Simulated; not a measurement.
# Mn2V2As2, a composed functional: a self-consistent calculation at fixed positions

Program: an electronic-structure code (development build), plane waves with its own PAW datasets. The cell is strained, with displaced atoms. It was generated, and needn't be a real material.

## Input

Lengths are in Å, energies in eV and positions fractional. Keys for the starting density, mixing and convergence are left out.

```yaml
crystal:
  lattice:
    - [3.716174, 0.008268, 0.001243]
    - [0.008268, 3.68613, 0.004538]
    - [0.002165, 0.007905, 6.438516]
  atoms:
    - { symbol: Mn, position: [0.023111, 0.491412, 0.373598], spin: 4.5 }
    - { symbol: Mn, position: [0.604873, 0.074169, 0.640112], spin: 4.5 }
    - { symbol: V, position: [0.036997, 0.050021, 0.980042], spin: 2.0 }
    - { symbol: V, position: [0.52015, 0.495652, 0.921181], spin: 2.0 }
    - { symbol: As, position: [0.032661, 0.473073, 0.706311] }
    - { symbol: As, position: [0.531824, 0.045702, 0.236512] }
kpoints:
  mp_grid: { grid: [3, 3, 2], shift: [0, 0, 0] }
magnetization:
  spin_polarized: true
scf:
  occupations: { method: methfessel_paxton, width: 0.0135 }
hamiltonian:
  pseudopotentials: { kind: paw }
  xc:
    exchange: pbe
    correlation: pbe
    exx: { coeff: 0.158, omega: 0.312 }
basis:
  ecutwfc: 420
```

## Result

The hybrid ran on the mesh above. Its free energy and density were then corrected to a 5×5×3 mesh, by adding the change that a PBE run showed between the two meshes.

- Free energy: -23333.0186 eV per cell, -3888.8364 eV per atom (its zero depends on the PAW datasets)
- Valence electrons: 86
- k-points at the start of the run: 10
- Spin: collinear
- Total spin moment of the cell: about -1.3 μB

Electrons near each atom are the smooth valence density's integral over a sphere (radii in Å: Mn 1.40, V 1.40, As 1.40). The spheres may overlap, only waves up to 11 Å⁻¹ are summed, and the values aren't ionic charges. The spin moments are the program's own, from other spheres that don't overlap.

| Atom | Electrons | Spin moment, μB |
|---|---|---|
| Mn 1 | 14.42 | -3.53 |
| Mn 2 | 14.70 | 3.25 |
| V 3 | 12.58 | 0.59 |
| V 4 | 12.75 | -0.98 |
| As 5 | 15.14 | 0.02 |
| As 6 | 14.41 | 0.00 |

Long-wave Fourier components of the smooth valence density, as its integral over the cell times exp(-iG·r), in electrons:

| h k l | d, Å | Re | Im |
|---|---|---|---|
| 0 0 1 | 6.439 | 1.04 | 7.37 |
| 1 0 0 | 3.716 | 2.06 | 4.42 |
| 0 1 0 | 3.686 | -1.98 | -14.3 |
| 1 0 1 | 3.219 | -7.30 | -0.54 |
| 0 0 2 | 3.219 | -8.30 | 2.47 |
| 1 0 -1 | 3.218 | -2.55 | -6.33 |
| 0 1 1 | 3.202 | 8.25 | -7.27 |
| 0 1 -1 | 3.196 | 3.08 | 8.82 |
| 1 1 0 | 2.623 | -17.0 | 9.45 |
| 1 -1 0 | 2.611 | -21.4 | 5.74 |
| 1 0 2 | 2.434 | 10.9 | 6.26 |
| 1 0 -2 | 2.432 | -0.54 | -10.9 |
| 1 1 1 | 2.431 | 21.2 | -2.89 |
| 0 1 2 | 2.428 | -3.57 | -15.7 |

This state isn't known to be the ground state.
